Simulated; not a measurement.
# Mg8Na8As8, r2SCAN: a self-consistent calculation at fixed positions

Program: an electronic-structure code (development build), plane waves with its own PAW datasets. The cell is disordered. It was generated, and needn't be a real material.

## Input

Lengths are in Å, energies in eV and positions fractional. Keys for the starting density, mixing and convergence are left out.

```yaml
crystal:
  lattice:
    - [6.651577, -1.617942, -0.782739]
    - [0.371626, 9.663461, -0.376356]
    - [-0.158727, -1.475463, 9.159789]
  atoms:
    - { symbol: Mg, position: [0.811596, 0.109834, 0.973282] }
    - { symbol: Mg, position: [0.379912, 0.243759, 0.646304] }
    - { symbol: Mg, position: [0.272452, 0.732772, 0.616888] }
    - { symbol: Mg, position: [0.355437, 0.531632, 0.364388] }
    - { symbol: Mg, position: [0.016425, 0.878211, 0.003249] }
    - { symbol: Mg, position: [0.324313, 0.970603, 0.480798] }
    - { symbol: Mg, position: [0.771997, 0.513572, 0.857834] }
    - { symbol: Mg, position: [0.567345, 0.507492, 0.109815] }
    - { symbol: Na, position: [0.822808, 0.655731, 0.569393] }
    - { symbol: Na, position: [0.975115, 0.766038, 0.288316] }
    - { symbol: Na, position: [0.911554, 0.422818, 0.273982] }
    - { symbol: Na, position: [0.182989, 0.609857, 0.034336] }
    - { symbol: Na, position: [0.825476, 0.224179, 0.686944] }
    - { symbol: Na, position: [0.330917, 0.15407, 0.205953] }
    - { symbol: Na, position: [0.211809, 0.28281, 0.930172] }
    - { symbol: Na, position: [0.535661, 0.806538, 0.26599] }
    - { symbol: As, position: [0.678657, 0.109444, 0.376126] }
    - { symbol: As, position: [0.66881, 0.916975, 0.616072] }
    - { symbol: As, position: [0.421382, 0.909848, 0.001451] }
    - { symbol: As, position: [0.596252, 0.361404, 0.452088] }
    - { symbol: As, position: [0.461884, 0.525241, 0.662145] }
    - { symbol: As, position: [0.100908, 0.496263, 0.717724] }
    - { symbol: As, position: [0.641973, 0.76451, 0.846911] }
    - { symbol: As, position: [0.062102, 0.217538, 0.425066] }
kpoints:
  mp_grid: { grid: [3, 2, 2], shift: [0.5, 0.5, 0.5] }
magnetization:
  spin_polarized: false
scf:
  occupations: { method: cold, width: 0.0807 }
  lower_state_search: "off"
hamiltonian:
  pseudopotentials: { kind: paw }
  xc: r2scan
basis:
  ecutwfc: 500
```

## Result

- Free energy: -66234.5698 eV per cell, -2759.7737 eV per atom (its zero depends on the PAW datasets)
- Energy extrapolated to zero smearing: -66234.5707 eV per cell
- Valence electrons: 272
- k-points at the start of the run: 6
- Spin: not polarised

Electrons near each atom are the smooth valence density's integral over a sphere (radii in Å: Mg 1.40, Na 1.40, As 1.40). The spheres may overlap, only waves up to 11 Å⁻¹ are summed, and the values aren't ionic charges.

| Atom | Electrons |
|---|---|
| Mg 1 | 8.72 |
| Mg 2 | 8.93 |
| Mg 3 | 8.88 |
| Mg 4 | 8.87 |
| Mg 5 | 8.83 |
| Mg 6 | 8.87 |
| Mg 7 | 8.90 |
| Mg 8 | 8.85 |
| Na 9 | 8.36 |
| Na 10 | 8.29 |
| Na 11 | 8.30 |
| Na 12 | 8.34 |
| Na 13 | 8.37 |
| Na 14 | 8.31 |
| Na 15 | 8.28 |
| Na 16 | 8.35 |
| As 17 | 13.96 |
| As 18 | 13.88 |
| As 19 | 13.95 |
| As 20 | 14.12 |
| As 21 | 14.22 |
| As 22 | 14.05 |
| As 23 | 14.01 |
| As 24 | 13.87 |

Long-wave Fourier components of the smooth valence density, as the integral over the cell of the density times exp(-iG·r), in electrons:

| h k l | d, Å | Re | Im |
|---|---|---|---|
| 0 1 0 | 9.262 | -13.9 | 3.51 |
| 0 0 1 | 9.013 | -28.2 | 14.6 |
| 0 1 -1 | 7.316 | 22.6 | 44.1 |
| 1 0 0 | 6.699 | -30.4 | 8.81 |
| 1 -1 0 | 6.089 | -4.64 | 23.8 |
| 0 1 1 | 5.847 | -6.52 | 6.99 |
| 1 0 -1 | 5.761 | 18.9 | -3.18 |
| 1 -1 1 | 5.099 | -17.0 | 5.70 |
| 1 0 1 | 5.060 | 5.75 | -8.15 |
| 1 -1 -1 | 4.994 | 23.3 | -7.92 |
| 1 1 0 | 4.944 | -8.67 | -2.42 |
| 1 1 -1 | 4.796 | -5.44 | 0.85 |
| 0 2 0 | 4.631 | 2.78 | 3.15 |
| 0 2 -1 | 4.547 | 12.1 | 2.94 |

This state isn't known to be the ground state.
